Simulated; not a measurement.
# Ba2MnBrO2, HSE06: a self-consistent calculation at fixed positions

Program: an electronic-structure code (development build), plane waves with its own PAW datasets. The cell is a known structure type with other elements put in, at an estimated volume. It was generated, and needn't be a real material.

## Input

Lengths are in Å, energies in eV and positions fractional. Keys for the starting density, mixing and convergence are left out.

```yaml
crystal:
  lattice:
    - [4.296731, 0.0, 0.0]
    - [-2.148365, 3.721083, 0.0]
    - [-2.148365, 1.240361, 9.841692]
  atoms:
    - { symbol: Ba, position: [0.7475, 0.2525, 0.2425] }
    - { symbol: Ba, position: [0.2525, 0.7475, 0.7575] }
    - { symbol: Mn, position: [0.5, 0.5, 0.5], spin: 4.5 }
    - { symbol: Br, position: [0.0, 0.0, 0.0] }
    - { symbol: O, position: [0.439, 0.561, 0.317] }
    - { symbol: O, position: [0.561, 0.439, 0.683] }
kpoints:
  mp_grid: { grid: [3, 3, 1], shift: [0, 0, 0] }
magnetization:
  spin_polarized: true
scf:
  occupations: { method: fermi_dirac }
hamiltonian:
  pseudopotentials: { kind: paw }
  xc: hse06
basis:
  ecutwfc: 420
```

## Result

The hybrid ran on the mesh above. Its free energy and density were then corrected to a 5×5×2 mesh, by adding the change that a PBE run showed between the two meshes.

- Free energy: -19734.4503 eV per cell, -3289.0750 eV per atom (its zero depends on the PAW datasets)
- Valence electrons: 54
- k-points at the start of the run: 4
- Spin: collinear
- Total spin moment of the cell: about 4.0 μB

Electrons near each atom are the smooth valence density's integral over a sphere (radii in Å: Ba 1.40, Mn 1.40, Br 1.40, O 0.95). The spheres may overlap, only waves up to 11 Å⁻¹ are summed, and the values aren't ionic charges. The spin moments are the program's own, from other spheres that don't overlap.

| Atom | Electrons | Spin moment, μB |
|---|---|---|
| Ba 1 | 7.39 | -0.01 |
| Ba 2 | 7.39 | -0.01 |
| Mn 3 | 14.89 | 3.37 |
| Br 4 | 6.14 | 0.00 |
| O 5 | 5.75 | 0.02 |
| O 6 | 5.75 | 0.02 |

Long-wave Fourier components of the smooth valence density, as its integral over the cell times exp(-iG·r), in electrons:

| h k l | d, Å | Re | Im |
|---|---|---|---|
| 0 0 1 | 9.842 | -11.9 | 0.00 |
| 0 0 2 | 4.921 | -2.20 | 0.00 |
| 0 1 0 | 3.692 | -17.2 | 0.00 |
| 1 0 0 | 3.692 | -17.2 | 0.00 |
| 1 -1 -1 | 3.692 | -17.2 | 0.00 |
| 0 1 1 | 3.608 | 13.3 | 0.00 |
| 1 0 -1 | 3.608 | 13.3 | 0.00 |
| 1 -1 0 | 3.608 | 13.3 | 0.00 |
| 0 1 -1 | 3.323 | 22.8 | 0.00 |
| 1 0 1 | 3.323 | 22.8 | 0.00 |
| 1 -1 -2 | 3.323 | 22.8 | 0.00 |
| 0 0 3 | 3.281 | 0.62 | 0.00 |
| 0 1 2 | 3.148 | -4.72 | 0.00 |
| 1 0 -2 | 3.148 | -4.72 | 0.00 |

This state isn't known to be the ground state.
